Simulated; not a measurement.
# Mg2Na2H2LiSiCu2, a composed functional +U: a self-consistent calculation at fixed positions

Program: an electronic-structure code (development build), plane waves with its own PAW datasets. The cell is a stack of two films. It was generated, and needn't be a real material.

## Input

Lengths are in Å, energies in eV and positions fractional. Keys for the starting density, mixing and convergence are left out.

```yaml
crystal:
  lattice:
    - [3.932362, 0.077842, 0.025005]
    - [0.626701, -6.023627, -0.028573]
    - [0.041595, 0.036183, 6.915125]
  atoms:
    - { symbol: Mg, position: [0.489713, 0.22893, 0.148928] }
    - { symbol: Mg, position: [0.562515, 0.769308, 0.447725] }
    - { symbol: Na, position: [0.002182, 0.841405, 0.113243] }
    - { symbol: Na, position: [0.024944, 0.179572, 0.396268] }
    - { symbol: H, position: [0.262435, 0.378552, 0.128005] }
    - { symbol: H, position: [0.898564, 0.613771, 0.432085] }
    - { symbol: Li, position: [0.332809, 0.368503, 0.778433] }
    - { symbol: Si, position: [0.363311, 0.853109, 0.7311] }
    - { symbol: Cu, position: [0.847404, 0.071661, 0.777275] }
    - { symbol: Cu, position: [0.872317, 0.598903, 0.774816] }
kpoints:
  mp_grid: { grid: [5, 3, 3], shift: [0.0, 0.0, 0.0] }
magnetization:
  spin_polarized: false
scf:
  occupations: { method: gaussian, width: 0.1919 }
  lower_state_search: "off"
hamiltonian:
  pseudopotentials: { kind: paw }
  xc: { exchange: r2scan, correlation: pbe }
  hubbard:
    projectors: all-electron-ortho-atomic
    sites: [{ species: Cu, l: d, u_eff: 2.68 }]
basis:
  ecutwfc: 500
```

## Result

- Free energy: -20960.2468 eV per cell, -2096.0247 eV per atom (its zero depends on the PAW datasets)
- Energy extrapolated to zero smearing: -20960.2308 eV per cell
- Valence electrons: 85
- k-points at the start of the run: 23
- Spin: not polarised

Electrons near each atom are the smooth valence density's integral over a sphere (radii in Å: Mg 1.40, Na 1.40, H 0.66, Li 1.40, Si 1.40, Cu 1.40). The spheres may overlap, only waves up to 11 Å⁻¹ are summed, and the values aren't ionic charges.

| Atom | Electrons |
|---|---|
| Mg 1 | 9.45 |
| Mg 2 | 9.41 |
| Na 3 | 8.38 |
| Na 4 | 8.41 |
| H 5 | 0.83 |
| H 6 | 0.69 |
| Li 7 | 2.84 |
| Si 8 | 3.53 |
| Cu 9 | 18.52 |
| Cu 10 | 18.42 |

Eigenvalues of the Hubbard occupation matrices (for one spin):

- Cu 9 3d: 0.97 0.98 0.99 0.99 0.99
- Cu 10 3d: 0.97 0.98 0.99 0.99 0.99

Long-wave Fourier components of the smooth valence density, as its integral over the cell times exp(-iG·r), in electrons:

| h k l | d, Å | Re | Im |
|---|---|---|---|
| 0 0 1 | 6.914 | 2.23 | 19.5 |
| 0 1 0 | 6.035 | 10.4 | 2.61 |
| 0 1 -1 | 4.570 | 7.19 | 0.29 |
| 0 1 1 | 4.523 | -6.49 | -7.51 |
| 1 0 0 | 3.919 | 18.2 | 22.4 |
| 0 0 2 | 3.457 | -25.6 | 7.28 |
| 1 0 1 | 3.429 | -16.7 | 17.0 |
| 1 1 0 | 3.420 | -2.86 | 5.75 |
| 1 0 -1 | 3.390 | 25.5 | -16.2 |
| 1 -1 0 | 3.168 | 9.89 | -0.06 |
| 1 1 1 | 3.073 | 3.05 | 18.8 |
| 1 1 -1 | 3.059 | 5.06 | 23.4 |
| 0 2 0 | 3.017 | -6.96 | -21.6 |
| 0 1 -2 | 3.013 | 1.11 | 6.57 |

This state isn't known to be the ground state.
